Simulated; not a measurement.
# Ir2Si2Sm, r2SCAN +U: a self-consistent calculation at fixed positions

Program: an electronic-structure code (development build), plane waves with its own PAW datasets. The cell is a known structure type with other elements put in, at an estimated volume. It was generated, and needn't be a real material.

## Input

Lengths are in Å, energies in eV and positions fractional. Keys for the starting density, mixing and convergence are left out.

```yaml
crystal:
  lattice:
    - [0.0, 4.214317, 0.0]
    - [4.214317, 0.0, 0.0]
    - [2.107159, 2.107159, -4.983336]
  atoms:
    - { symbol: Ir, position: [0.75, 0.25, 0.5] }
    - { symbol: Ir, position: [0.25, 0.75, 0.5] }
    - { symbol: Si, position: [0.375, 0.375, 0.25] }
    - { symbol: Si, position: [0.625, 0.625, 0.75] }
    - { symbol: Sm, position: [0.0, 0.0, 0.0] }
kpoints:
  mp_grid: { grid: [5, 5, 4], shift: [0.0, 0.0, 0.5] }
magnetization:
  spin_polarized: false
scf:
  occupations: { method: fermi_dirac }
hamiltonian:
  pseudopotentials: { kind: paw }
  xc: r2scan
  hubbard:
    projectors: all-electron-ortho-atomic
    sites:
      - { species: Ir, l: d, u_eff: 1.78 }
      - { species: Sm, l: f, u_eff: 2.19 }
basis:
  ecutwfc: 500
```

## Result

- Free energy: -33430.9889 eV per cell, -6686.1978 eV per atom (its zero depends on the PAW datasets)
- Energy extrapolated to zero smearing: -33430.9388 eV per cell
- Valence electrons: 58
- k-points at the start of the run: 50 (the crystal's symmetry wasn't imposed)
- Spin: not polarised

Electrons near each atom are the smooth valence density's integral over a sphere (radii in Å: Ir 1.40, Si 1.40, Sm 1.40). The spheres may overlap, only waves up to 11 Å⁻¹ are summed, and the values aren't ionic charges.

| Atom | Electrons |
|---|---|
| Ir 1 | 16.20 |
| Ir 2 | 16.20 |
| Si 3 | 3.81 |
| Si 4 | 3.81 |
| Sm 5 | 13.71 |

Eigenvalues of the Hubbard occupation matrices (for one spin):

- Ir 1 5d: 0.68 0.82 0.84 0.84 0.87
- Ir 2 5d: 0.68 0.82 0.84 0.84 0.87
- Sm 5 4f: 0.01 0.01 0.01 0.01 0.91 0.94 0.95

Long-wave Fourier components of the smooth valence density, as its integral over the cell times exp(-iG·r), in electrons:

| h k l | d, Å | Re | Im |
|---|---|---|---|
| 0 0 1 | 4.983 | -15.4 | 0.00 |
| 0 1 1 | 3.882 | 8.10 | 0.00 |
| 1 0 1 | 3.882 | 8.11 | 0.00 |
| 0 1 0 | 3.882 | 8.10 | 0.00 |
| 1 0 0 | 3.882 | 8.11 | 0.00 |
| 1 -1 0 | 2.980 | -9.23 | 0.00 |
| 1 1 1 | 2.980 | -9.23 | 0.00 |
| 0 1 2 | 2.609 | 8.39 | 0.00 |
| 1 0 2 | 2.609 | 8.39 | 0.00 |
| 0 1 -1 | 2.609 | 8.39 | 0.00 |
| 1 0 -1 | 2.609 | 8.39 | 0.00 |
| 1 1 2 | 2.558 | 24.0 | 0.00 |
| 1 -1 1 | 2.558 | 24.0 | 0.00 |
| 1 -1 -1 | 2.558 | 24.0 | 0.00 |

This state isn't known to be the ground state.
